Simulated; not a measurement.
# Se4Ga4Sb, r2SCAN: a self-consistent calculation at fixed positions

Program: an electronic-structure code (development build), plane waves with its own PAW datasets. The cell is a crystal's, with a point defect. It was generated, and needn't be a real material.

## Input

Lengths are in Å, energies in eV and positions fractional. Keys for the starting density, mixing and convergence are left out.

```yaml
crystal:
  lattice:
    - [2.038182, 3.244009, -0.01116]
    - [-2.008771, 3.227028, 0.05484]
    - [-0.280702, 0.107255, 17.02679]
  atoms:
    - { symbol: Se, position: [0.666304, 0.660474, 0.147] }
    - { symbol: Se, position: [0.674069, 0.682187, 0.85157] }
    - { symbol: Ga, position: [0.322152, 0.352759, 0.422354] }
    - { symbol: Ga, position: [0.33119, 0.332227, 0.574526] }
    - { symbol: Ga, position: [0.977582, 0.985697, 0.076937] }
    - { symbol: Ga, position: [0.967613, 0.006358, 0.928907] }
    - { symbol: Se, position: [0.988529, 0.987517, 0.350351] }
    - { symbol: Se, position: [0.999553, 0.026377, 0.649443] }
    - { symbol: Sb, position: [0.318624, 0.418259, 0.770806] }
kpoints:
  mp_grid: { grid: [5, 5, 1], shift: [0.5, 0.5, 0.5] }
magnetization:
  spin_polarized: false
scf:
  occupations: { method: fermi_dirac }
  lower_state_search: "off"
hamiltonian:
  pseudopotentials: { kind: paw }
  xc: r2scan
total_charge: 2
basis:
  ecutwfc: 500
```

## Result

- Free energy: -43589.0749 eV per cell, -4843.2305 eV per atom (its zero depends on the PAW datasets)
- Energy extrapolated to zero smearing: -43589.0229 eV per cell
- Valence electrons: 129
- k-points at the start of the run: 13
- Spin: not polarised

Electrons near each atom are the smooth valence density's integral over a sphere (radii in Å: Se 1.40, Ga 1.40, Sb 1.40). The spheres may overlap, only waves up to 11 Å⁻¹ are summed, and the values aren't ionic charges.

| Atom | Electrons |
|---|---|
| Se 1 | 14.82 |
| Se 2 | 15.27 |
| Ga 3 | 11.77 |
| Ga 4 | 11.81 |
| Ga 5 | 11.84 |
| Ga 6 | 11.88 |
| Se 7 | 14.83 |
| Se 8 | 14.99 |
| Sb 9 | 13.01 |

Long-wave Fourier components of the smooth valence density, as its integral over the cell times exp(-iG·r), in electrons:

| h k l | d, Å | Re | Im |
|---|---|---|---|
| 0 0 1 | 17.019 | 2.33 | 13.9 |
| 0 0 2 | 8.509 | -2.30 | 3.17 |
| 0 0 3 | 5.673 | -3.51 | -12.2 |
| 0 0 4 | 4.255 | -46.2 | -5.82 |
| 1 0 0 | 3.444 | 18.3 | -1.20 |
| 0 1 0 | 3.416 | 12.5 | -0.80 |
| 0 0 5 | 3.404 | 5.42 | 9.32 |
| 1 0 -1 | 3.389 | -4.83 | 32.8 |
| 0 1 1 | 3.372 | 12.1 | 19.8 |
| 1 0 1 | 3.362 | 12.3 | 24.5 |
| 0 1 -1 | 3.327 | -1.98 | 33.7 |
| 1 1 0 | 3.235 | 18.7 | 10.2 |
| 1 0 -2 | 3.216 | 4.78 | -4.58 |
| 0 1 2 | 3.209 | 7.77 | -11.6 |

This state isn't known to be the ground state.
